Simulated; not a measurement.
# Co2La2Ge2, r2SCAN: a self-consistent calculation at fixed positions

Program: an electronic-structure code (development build), plane waves with its own PAW datasets. The cell is strained, with displaced atoms. It was generated, and needn't be a real material.

## Input

Lengths are in Å, energies in eV and positions fractional. Keys for the starting density, mixing and convergence are left out.

```yaml
crystal:
  lattice:
    - [4.214466, 0.024814, 0.004831]
    - [0.024814, 4.280624, 0.023223]
    - [0.008095, 0.038916, 7.02568]
  atoms:
    - { symbol: Co, position: [0.955614, 0.997109, 0.997024] }
    - { symbol: Co, position: [0.528188, 0.494393, 0.001938] }
    - { symbol: La, position: [0.937745, 0.51521, 0.300739] }
    - { symbol: La, position: [0.5046, 0.96494, 0.700388] }
    - { symbol: Ge, position: [0.010887, 0.474377, 0.819567] }
    - { symbol: Ge, position: [0.505126, 0.014872, 0.165968] }
kpoints:
  mp_grid: { grid: [4, 4, 3], shift: [0.5, 0.5, 0.0] }
magnetization:
  spin_polarized: false
scf:
  occupations: { method: fermi_dirac }
  lower_state_search: "off"
hamiltonian:
  pseudopotentials: { kind: paw }
  xc: r2scan
basis:
  ecutwfc: 500
```

## Result

- Free energy: -31401.0538 eV per cell, -5233.5090 eV per atom (its zero depends on the PAW datasets)
- Energy extrapolated to zero smearing: -31400.9769 eV per cell
- Valence electrons: 84
- k-points at the start of the run: 24
- Spin: not polarised

Electrons near each atom are the smooth valence density's integral over a sphere (radii in Å: Co 1.39, La 1.40, Ge 1.40). The spheres may overlap, only waves up to 11 Å⁻¹ are summed, and the values aren't ionic charges.

| Atom | Electrons |
|---|---|
| Co 1 | 16.93 |
| Co 2 | 16.93 |
| La 3 | 8.28 |
| La 4 | 8.29 |
| Ge 5 | 13.23 |
| Ge 6 | 13.36 |

Long-wave Fourier components of the smooth valence density, as the integral over the cell of the density times exp(-iG·r), in electrons:

| h k l | d, Å | Re | Im |
|---|---|---|---|
| 0 0 1 | 7.025 | 38.7 | 0.68 |
| 0 1 0 | 4.280 | -0.02 | -1.15 |
| 1 0 0 | 4.214 | -0.83 | 8.77 |
| 0 1 1 | 3.673 | 1.03 | -10.4 |
| 0 1 -1 | 3.638 | 0.92 | 6.50 |
| 1 0 1 | 3.617 | 1.61 | 15.2 |
| 1 0 -1 | 3.610 | -3.82 | -4.24 |
| 0 0 2 | 3.513 | 6.55 | -0.88 |
| 1 1 0 | 3.021 | -2.47 | 0.34 |
| 1 -1 0 | 2.986 | -1.87 | 1.36 |
| 1 1 1 | 2.784 | 18.7 | 2.15 |
| 1 1 -1 | 2.766 | 15.9 | 2.99 |
| 1 -1 -1 | 2.754 | 21.9 | 1.80 |
| 1 -1 1 | 2.742 | 12.3 | 1.03 |

This state isn't known to be the ground state. Spin polarisation was switched off, and a magnetic state may lie much lower.
